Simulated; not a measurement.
# Al4Se4Te4Ga, r2SCAN: a self-consistent calculation at fixed positions

Program: an electronic-structure code (development build), plane waves with its own PAW datasets. The cell is a slab in vacuum. It was generated, and needn't be a real material.

## Input

Lengths are in Å, energies in eV and positions fractional. Keys for the starting density, mixing and convergence are left out.

```yaml
crystal:
  lattice:
    - [7.698669, 0.0, 0.0]
    - [-3.763879, -6.363294, 0.0]
    - [0.0, 0.0, 14.904085]
  atoms:
    - { symbol: Al, position: [0.647996, 0.413468, 0.045009] }
    - { symbol: Al, position: [0.754146, 0.259654, 0.21213] }
    - { symbol: Al, position: [0.712753, 0.595549, 0.200859] }
    - { symbol: Al, position: [0.409521, 0.276975, 0.199002] }
    - { symbol: Se, position: [0.609742, 0.383834, 0.318318] }
    - { symbol: Se, position: [0.460616, 0.535256, 0.085852] }
    - { symbol: Se, position: [0.456366, 0.02112, 0.112563] }
    - { symbol: Se, position: [0.034131, 0.587954, 0.092269] }
    - { symbol: Te, position: [0.896526, 0.013754, 0.110855] }
    - { symbol: Te, position: [0.097466, 0.849147, 0.302145] }
    - { symbol: Te, position: [0.123282, 0.311109, 0.28625] }
    - { symbol: Te, position: [0.619038, 0.884584, 0.296425] }
    - { symbol: Ga, position: [0.327416, 0.68062, 0.354432] }
kpoints:
  mp_grid: { grid: [3, 3, 1], shift: [0.0, 0.0, 0.0] }
magnetization:
  spin_polarized: false
scf:
  occupations: { method: cold, width: 0.0421 }
  lower_state_search: "off"
hamiltonian:
  pseudopotentials: { kind: paw }
  xc: r2scan
basis:
  ecutwfc: 500
```

## Result

- Free energy: -55841.1618 eV per cell, -4295.4740 eV per atom (its zero depends on the PAW datasets)
- Energy extrapolated to zero smearing: -55841.1608 eV per cell
- Valence electrons: 153
- k-points at the start of the run: 5
- Spin: not polarised

Electrons near each atom are the smooth valence density's integral over a sphere (radii in Å: Al 1.40, Se 1.40, Te 1.40, Ga 1.40). The spheres may overlap, only waves up to 11 Å⁻¹ are summed, and the values aren't ionic charges.

| Atom | Electrons |
|---|---|
| Al 1 | 2.24 |
| Al 2 | 2.16 |
| Al 3 | 2.49 |
| Al 4 | 2.60 |
| Se 5 | 15.35 |
| Se 6 | 15.25 |
| Se 7 | 15.01 |
| Se 8 | 14.80 |
| Te 9 | 14.04 |
| Te 10 | 14.06 |
| Te 11 | 14.17 |
| Te 12 | 14.44 |
| Ga 13 | 12.37 |

Long-wave Fourier components of the smooth valence density, as its integral over the cell times exp(-iG·r), in electrons:

| h k l | d, Å | Re | Im |
|---|---|---|---|
| 0 0 1 | 14.904 | 28.2 | -115 |
| 0 0 2 | 7.452 | -35.2 | -14.6 |
| 1 0 0 | 6.626 | -11.3 | -7.05 |
| 1 -1 0 | 6.548 | -3.46 | 8.36 |
| 0 1 0 | 6.363 | -4.15 | 12.5 |
| 1 0 1 | 6.055 | -4.22 | 12.0 |
| 1 0 -1 | 6.055 | 6.32 | -2.91 |
| 1 -1 1 | 5.995 | 7.05 | 1.30 |
| 1 -1 -1 | 5.995 | -6.11 | -2.13 |
| 0 1 1 | 5.852 | 7.49 | -1.45 |
| 0 1 -1 | 5.852 | -7.36 | -0.22 |
| 0 0 3 | 4.968 | 32.9 | -23.4 |
| 1 0 2 | 4.952 | 5.96 | -3.14 |
| 1 0 -2 | 4.952 | -7.64 | 4.40 |

This state isn't known to be the ground state.
